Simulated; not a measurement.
# F6GaK2, PBE: a self-consistent calculation at fixed positions

Program: an electronic-structure code (development build), plane waves with its own PAW datasets. The cell is a known structure type with other elements put in, then strained and with its atoms displaced. It was generated, and needn't be a real material.

## Input

Lengths are in Å, energies in eV and positions fractional. Keys for the starting density, mixing and convergence are left out.

```yaml
crystal:
  lattice:
    - [-0.081857, 4.165499, 4.225838]
    - [4.08945, 0.043024, 4.100957]
    - [4.242962, 4.194129, -0.110487]
  atoms:
    - { symbol: F, position: [0.781686, 0.250466, 0.181836] }
    - { symbol: F, position: [0.219381, 0.796307, 0.244944] }
    - { symbol: F, position: [0.175025, 0.826795, 0.822927] }
    - { symbol: F, position: [0.774354, 0.248522, 0.770102] }
    - { symbol: F, position: [0.193914, 0.213225, 0.768127] }
    - { symbol: F, position: [0.756386, 0.800782, 0.22183] }
    - { symbol: Ga, position: [0.993013, 0.997934, 0.018307] }
    - { symbol: K, position: [0.211204, 0.249293, 0.271283] }
    - { symbol: K, position: [0.732286, 0.733638, 0.754672] }
kpoints:
  mp_grid: { grid: [4, 4, 4], shift: [0.0, 0.5, 0.0] }
magnetization:
  spin_polarized: false
scf:
  occupations: { method: cold, width: 0.0236 }
  lower_state_search: "off"
hamiltonian:
  pseudopotentials: { kind: paw }
  xc: pbe
basis:
  ecutwfc: 420
```

## Result

- Free energy: -11711.4676 eV per cell, -1301.2742 eV per atom (its zero depends on the PAW datasets)
- Energy extrapolated to zero smearing: -11711.4675 eV per cell
- Valence electrons: 73
- k-points at the start of the run: 32
- Spin: not polarised

Electrons near each atom are the smooth valence density's integral over a sphere (radii in Å: F 0.96, Ga 1.40, K 1.40). The spheres may overlap, only waves up to 11 Å⁻¹ are summed, and the values aren't ionic charges.

| Atom | Electrons |
|---|---|
| F 1 | 6.72 |
| F 2 | 6.68 |
| F 3 | 6.90 |
| F 4 | 6.64 |
| F 5 | 6.70 |
| F 6 | 6.69 |
| Ga 7 | 15.41 |
| K 8 | 7.81 |
| K 9 | 7.82 |

Long-wave Fourier components of the smooth valence density, as its integral over the cell times exp(-iG·r), in electrons:

| h k l | d, Å | Re | Im |
|---|---|---|---|
| 0 0 1 | 4.954 | 18.4 | -1.32 |
| 1 0 0 | 4.909 | 20.6 | 1.67 |
| 1 1 1 | 4.785 | 20.8 | -0.73 |
| 0 1 0 | 4.720 | 18.3 | -1.02 |
| 1 1 0 | 4.214 | 11.6 | -6.45 |
| 0 1 1 | 4.202 | 12.8 | -0.73 |
| 1 0 1 | 4.158 | 10.0 | 2.21 |
| 1 0 -1 | 3.062 | 11.7 | 2.32 |
| 1 1 2 | 2.981 | 11.3 | 4.38 |
| 2 1 1 | 2.966 | 9.86 | 2.02 |
| 0 1 -1 | 2.953 | 8.66 | 1.85 |
| 1 -1 0 | 2.930 | 10.6 | -1.39 |
| 1 2 1 | 2.896 | 11.3 | 0.63 |
| 0 1 2 | 2.583 | 0.88 | 0.46 |

This state isn't known to be the ground state.
